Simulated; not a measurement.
# I5K2Pt, HSE06: a self-consistent calculation at fixed positions

Program: an electronic-structure code (development build), plane waves with its own PAW datasets. The cell is a crystal's, with a point defect. It was generated, and needn't be a real material.

## Input

Lengths are in Å, energies in eV and positions fractional. Keys for the starting density, mixing and convergence are left out.

```yaml
crystal:
  lattice:
    - [-0.07971, 5.825734, 5.828631]
    - [5.727691, -0.000865, 5.749786]
    - [5.763743, 5.78294, -0.036917]
  atoms:
    - { symbol: I, position: [0.796931, 0.216996, 0.245968] }
    - { symbol: I, position: [0.213424, 0.772111, 0.241499] }
    - { symbol: I, position: [0.757031, 0.244015, 0.768017] }
    - { symbol: I, position: [0.269065, 0.232794, 0.739691] }
    - { symbol: I, position: [0.789198, 0.76443, 0.240251] }
    - { symbol: K, position: [0.256805, 0.24124, 0.231674] }
    - { symbol: K, position: [0.724277, 0.752885, 0.786629] }
    - { symbol: Pt, position: [0.003291, 0.006461, 0.977284] }
kpoints:
  mp_grid: { grid: [2, 2, 2], shift: [0, 0, 0] }
magnetization:
  spin_polarized: false
scf:
  occupations: { method: fermi_dirac }
hamiltonian:
  pseudopotentials: { kind: paw }
  xc: hse06
total_charge: 1
basis:
  ecutwfc: 420
```

## Result

The hybrid ran on the mesh above. Its free energy and density were then corrected to a 3×3×3 mesh, by adding the change that a PBE run showed between the two meshes.

- Free energy: -53199.0507 eV per cell, -6649.8813 eV per atom (its zero depends on the PAW datasets)
- Valence electrons: 120
- k-points at the start of the run: 8
- Spin: not polarised

Electrons near each atom are the smooth valence density's integral over a sphere (radii in Å: I 1.40, K 1.40, Pt 1.40). The spheres may overlap, only waves up to 11 Å⁻¹ are summed, and the values aren't ionic charges.

| Atom | Electrons |
|---|---|
| I 1 | 14.92 |
| I 2 | 15.02 |
| I 3 | 15.05 |
| I 4 | 15.01 |
| I 5 | 15.03 |
| K 6 | 7.75 |
| K 7 | 7.76 |
| Pt 8 | 16.74 |

Long-wave Fourier components of the smooth valence density, as its integral over the cell times exp(-iG·r), in electrons:

| h k l | d, Å | Re | Im |
|---|---|---|---|
| 1 0 0 | 6.774 | 24.9 | 14.0 |
| 0 0 1 | 6.708 | 21.4 | -13.0 |
| 0 1 0 | 6.652 | 25.3 | -15.5 |
| 1 1 1 | 6.651 | 22.3 | -14.3 |
| 1 1 0 | 5.807 | 15.9 | 2.86 |
| 1 0 1 | 5.804 | 15.1 | -7.24 |
| 0 1 1 | 5.785 | 44.9 | -1.52 |
| 1 0 -1 | 4.140 | 13.8 | 12.5 |
| 2 1 1 | 4.120 | -10.2 | 2.07 |
| 1 -1 0 | 4.113 | 15.1 | -1.35 |
| 0 1 -1 | 4.091 | -12.1 | 2.61 |
| 1 1 2 | 4.082 | 12.6 | 2.19 |
| 1 2 1 | 4.058 | 14.1 | 0.64 |
| 2 1 0 | 3.529 | 17.7 | 12.2 |

This state isn't known to be the ground state.
